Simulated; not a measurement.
# Er2Ag2Sn2, PBE: a self-consistent calculation at fixed positions

Program: an electronic-structure code (development build), plane waves with its own PAW datasets. The cell is a known structure type with other elements put in, at an estimated volume. It was generated, and needn't be a real material.

## Input

Lengths are in Å, energies in eV and positions fractional. Keys for the starting density, mixing and convergence are left out.

```yaml
crystal:
  lattice:
    - [2.315779, 4.011046, 0.0]
    - [-2.315779, 4.011046, 0.0]
    - [0.0, 0.0, 7.253661]
  atoms:
    - { symbol: Er, position: [0.0, 0.0, 0.0] }
    - { symbol: Er, position: [0.0, 0.0, 0.5] }
    - { symbol: Ag, position: [0.3333, 0.3334, 0.6907] }
    - { symbol: Ag, position: [0.6666, 0.6667, 0.1907] }
    - { symbol: Sn, position: [0.3333, 0.3334, 0.2802] }
    - { symbol: Sn, position: [0.6666, 0.6667, 0.7802] }
kpoints:
  mp_grid: { grid: [5, 5, 3], shift: [0.0, 0.0, 0.0] }
magnetization:
  spin_polarized: false
scf:
  occupations: { method: fermi_dirac }
  lower_state_search: "off"
hamiltonian:
  pseudopotentials: { kind: paw }
  xc: pbe
basis:
  ecutwfc: 420
```

## Result

- Free energy: -51404.6837 eV per cell, -8567.4473 eV per atom (its zero depends on the PAW datasets)
- Energy extrapolated to zero smearing: -51404.1043 eV per cell
- Valence electrons: 110
- k-points at the start of the run: 24
- Spin: not polarised

Electrons near each atom are the smooth valence density's integral over a sphere (radii in Å: Er 1.40, Ag 1.40, Sn 1.40). The spheres may overlap, only waves up to 11 Å⁻¹ are summed, and the values aren't ionic charges.

| Atom | Electrons |
|---|---|
| Er 1 | 20.02 |
| Er 2 | 20.02 |
| Ag 3 | 18.24 |
| Ag 4 | 18.24 |
| Sn 5 | 12.44 |
| Sn 6 | 12.44 |

Long-wave Fourier components of the smooth valence density, as its integral over the cell times exp(-iG·r), in electrons:

| h k l | d, Å | Re | Im |
|---|---|---|---|
| 0 1 0 | 4.011 | 8.90 | 0.01 |
| 1 0 0 | 4.011 | 8.90 | -0.01 |
| 1 1 0 | 4.011 | 8.91 | 0.00 |
| 0 0 2 | 3.627 | -6.06 | -12.3 |
| 0 1 1 | 3.510 | 6.79 | 11.9 |
| 0 1 -1 | 3.510 | -6.78 | 11.9 |
| 1 0 1 | 3.510 | 6.78 | 11.9 |
| 1 0 -1 | 3.510 | -6.79 | 11.9 |
| 1 1 1 | 3.510 | -6.79 | -11.9 |
| 1 1 -1 | 3.510 | 6.79 | -11.9 |
| 0 1 2 | 2.690 | 42.3 | 5.07 |
| 0 1 -2 | 2.690 | 42.3 | -5.08 |
| 1 0 2 | 2.690 | 42.3 | 5.08 |
| 1 0 -2 | 2.690 | 42.3 | -5.07 |

This state isn't known to be the ground state.
